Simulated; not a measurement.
# O2Ta2, r2SCAN: a self-consistent calculation at fixed positions

Program: an electronic-structure code (development build), plane waves with its own PAW datasets. The cell is disordered. It was generated, and needn't be a real material.

## Input

Lengths are in Å, energies in eV and positions fractional. Keys for the starting density, mixing and convergence are left out.

```yaml
crystal:
  lattice:
    - [3.998148, -0.320491, -0.016976]
    - [-0.149303, 2.961753, -0.334727]
    - [0.28305, 0.312572, 3.53737]
  atoms:
    - { symbol: O, position: [0.417588, 0.548542, 0.580824] }
    - { symbol: O, position: [0.026028, 0.756486, 0.926606] }
    - { symbol: Ta, position: [0.930133, 0.229229, 0.542887] }
    - { symbol: Ta, position: [0.445853, 0.191166, 0.067319] }
kpoints:
  mp_grid: { grid: [5, 6, 5], shift: [0.5, 0.0, 0.0] }
magnetization:
  spin_polarized: false
scf:
  occupations: { method: fermi_dirac, width: 0.0101 }
  lower_state_search: "off"
hamiltonian:
  pseudopotentials: { kind: paw }
  xc: r2scan
basis:
  ecutwfc: 500
```

## Result

- Free energy: -21021.7861 eV per cell, -5255.4465 eV per atom (its zero depends on the PAW datasets)
- Energy extrapolated to zero smearing: -21021.7857 eV per cell
- Valence electrons: 38
- k-points at the start of the run: 76
- Spin: not polarised

Electrons near each atom are the smooth valence density's integral over a sphere (radii in Å: O 0.95, Ta 1.40). The spheres may overlap, only waves up to 11 Å⁻¹ are summed, and the values aren't ionic charges.

| Atom | Electrons |
|---|---|
| O 1 | 5.85 |
| O 2 | 5.84 |
| Ta 3 | 11.92 |
| Ta 4 | 11.92 |

Long-wave Fourier components of the smooth valence density, as its integral over the cell times exp(-iG·r), in electrons:

| h k l | d, Å | Re | Im |
|---|---|---|---|
| 1 0 0 | 3.969 | 0.32 | -2.47 |
| 0 0 1 | 3.554 | -0.21 | 3.26 |
| 0 1 0 | 2.959 | -0.73 | -7.02 |
| 1 0 1 | 2.737 | -3.68 | 0.82 |
| 1 0 -1 | 2.566 | -2.77 | -6.19 |
| 1 -1 0 | 2.531 | 0.38 | -1.19 |
| 0 1 -1 | 2.296 | 6.78 | 4.91 |
| 0 1 1 | 2.252 | 1.35 | 0.51 |
| 1 1 0 | 2.240 | 3.73 | 3.84 |
| 1 -1 1 | 2.121 | -3.58 | -11.6 |
| 1 -1 -1 | 2.007 | 0.83 | -11.7 |
| 2 0 0 | 1.985 | 9.10 | 6.33 |
| 1 1 1 | 1.914 | -5.33 | 9.80 |
| 1 1 -1 | 1.877 | -5.39 | 3.68 |

This state isn't known to be the ground state.
